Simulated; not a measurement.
# N2As2C6, HSE06: a self-consistent calculation at fixed positions

Program: an electronic-structure code (development build), plane waves with its own PAW datasets. The cell is a known structure type with other elements put in, at an estimated volume. It was generated, and needn't be a real material.

## Input

Lengths are in Å, energies in eV and positions fractional. Keys for the starting density, mixing and convergence are left out.

```yaml
crystal:
  lattice:
    - [0.0, 4.854587, 0.0]
    - [4.854587, 0.0, 0.0]
    - [2.427294, 2.427294, -3.652715]
  atoms:
    - { symbol: "N", position: [0.0, 0.0, 0.0] }
    - { symbol: "N", position: [0.5, 0.5, 0.0] }
    - { symbol: As, position: [0.75, 0.25, 0.5] }
    - { symbol: As, position: [0.25, 0.75, 0.5] }
    - { symbol: C, position: [0.685, 0.185, 0.0] }
    - { symbol: C, position: [0.185, 0.315, 0.0] }
    - { symbol: C, position: [0.315, 0.815, 0.0] }
    - { symbol: C, position: [0.815, 0.685, 0.0] }
    - { symbol: C, position: [0.25, 0.25, 0.5] }
    - { symbol: C, position: [0.75, 0.75, 0.5] }
kpoints:
  mp_grid: { grid: [3, 3, 3], shift: [0, 0, 0] }
magnetization:
  spin_polarized: false
scf:
  occupations: { method: fermi_dirac }
hamiltonian:
  pseudopotentials: { kind: paw }
  xc: hse06
basis:
  ecutwfc: 420
```

## Result

The hybrid ran on the mesh above. Its free energy and density were then corrected to a 5×5×5 mesh, by adding the change that a PBE run showed between the two meshes.

- Free energy: -11953.2439 eV per cell, -1195.3244 eV per atom (its zero depends on the PAW datasets)
- Valence electrons: 64
- k-points at the start of the run: 6
- Spin: not polarised

Electrons near each atom are the smooth valence density's integral over a sphere (radii in Å: N 1.02, As 1.40, C 1.06). The spheres may overlap, only waves up to 11 Å⁻¹ are summed, and the values aren't ionic charges.

| Atom | Electrons |
|---|---|
| N 1 | 4.93 |
| N 2 | 4.93 |
| As 3 | 14.23 |
| As 4 | 14.23 |
| C 5 | 3.54 |
| C 6 | 3.54 |
| C 7 | 3.54 |
| C 8 | 3.54 |
| C 9 | 3.47 |
| C 10 | 3.47 |

Long-wave Fourier components of the smooth valence density, as its integral over the cell times exp(-iG·r), in electrons:

| h k l | d, Å | Re | Im |
|---|---|---|---|
| 0 0 1 | 3.653 | -9.76 | 0.00 |
| 1 1 1 | 3.433 | -11.0 | 0.00 |
| 1 -1 0 | 3.433 | -11.0 | 0.00 |
| 1 1 0 | 2.502 | 18.2 | 0.00 |
| 1 1 2 | 2.502 | 18.2 | 0.00 |
| 1 -1 1 | 2.502 | 18.2 | 0.00 |
| 1 -1 -1 | 2.502 | 18.2 | 0.00 |
| 0 2 1 | 2.427 | 21.1 | 0.00 |
| 2 0 1 | 2.427 | 21.1 | 0.00 |
| 1 2 1 | 2.081 | 3.40 | 0.00 |
| 1 2 2 | 2.081 | 3.40 | 0.00 |
| 1 -2 0 | 2.081 | -3.40 | 0.00 |
| 1 -2 -1 | 2.081 | -3.40 | 0.00 |
| 2 1 1 | 2.081 | -3.40 | 0.00 |

This state isn't known to be the ground state.
